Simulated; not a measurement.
# In2Ag2, r2SCAN: a self-consistent calculation at fixed positions

Program: an electronic-structure code (development build), plane waves with its own PAW datasets. The cell is a known structure type with other elements put in, then strained and with its atoms displaced. It was generated, and needn't be a real material.

## Input

Lengths are in Å, energies in eV and positions fractional. Keys for the starting density, mixing and convergence are left out.

```yaml
crystal:
  lattice:
    - [3.335491, 0.047225, -0.028886]
    - [-1.626847, 2.736094, 0.043979]
    - [-1.74111, 0.999005, 10.07157]
  atoms:
    - { symbol: In, position: [0.405305, 0.677703, 0.128484] }
    - { symbol: In, position: [0.589863, 0.35309, 0.872038] }
    - { symbol: Ag, position: [0.918497, 0.160312, 0.633471] }
    - { symbol: Ag, position: [0.156877, 0.872631, 0.352688] }
kpoints:
  mp_grid: { grid: [6, 7, 2], shift: [0.0, 0.5, 0.5] }
magnetization:
  spin_polarized: false
scf:
  occupations: { method: fermi_dirac, width: 0.0268 }
  lower_state_search: "off"
hamiltonian:
  pseudopotentials: { kind: paw }
  xc: r2scan
basis:
  ecutwfc: 500
```

## Result

- Free energy: -26430.9087 eV per cell, -6607.7272 eV per atom (its zero depends on the PAW datasets)
- Energy extrapolated to zero smearing: -26430.9074 eV per cell
- Valence electrons: 64
- k-points at the start of the run: 42
- Spin: not polarised

Electrons near each atom are the smooth valence density's integral over a sphere (radii in Å: In 1.40, Ag 1.40). The spheres may overlap, only waves up to 11 Å⁻¹ are summed, and the values aren't ionic charges.

| Atom | Electrons |
|---|---|
| In 1 | 11.46 |
| In 2 | 11.43 |
| Ag 3 | 17.90 |
| Ag 4 | 17.93 |

Long-wave Fourier components of the smooth valence density, as its integral over the cell times exp(-iG·r), in electrons:

| h k l | d, Å | Re | Im |
|---|---|---|---|
| 0 0 1 | 10.044 | -6.20 | -1.03 |
| 0 0 2 | 5.022 | -7.06 | -0.54 |
| 0 0 3 | 3.348 | 11.4 | 3.19 |
| 1 0 0 | 2.877 | 5.28 | -4.41 |
| 1 0 -1 | 2.841 | -1.23 | -0.46 |
| 1 -1 -1 | 2.812 | 8.98 | -4.68 |
| 1 -1 0 | 2.756 | -2.28 | 0.22 |
| 0 1 0 | 2.742 | 7.28 | -0.81 |
| 0 1 1 | 2.724 | 8.49 | -0.64 |
| 1 0 1 | 2.695 | -35.9 | 4.24 |
| 1 -1 -2 | 2.661 | -34.9 | 3.29 |
| 1 0 -2 | 2.611 | -9.69 | 5.98 |
| 0 1 -1 | 2.573 | -34.6 | 4.47 |
| 0 1 2 | 2.529 | -8.48 | -0.80 |

This state isn't known to be the ground state.
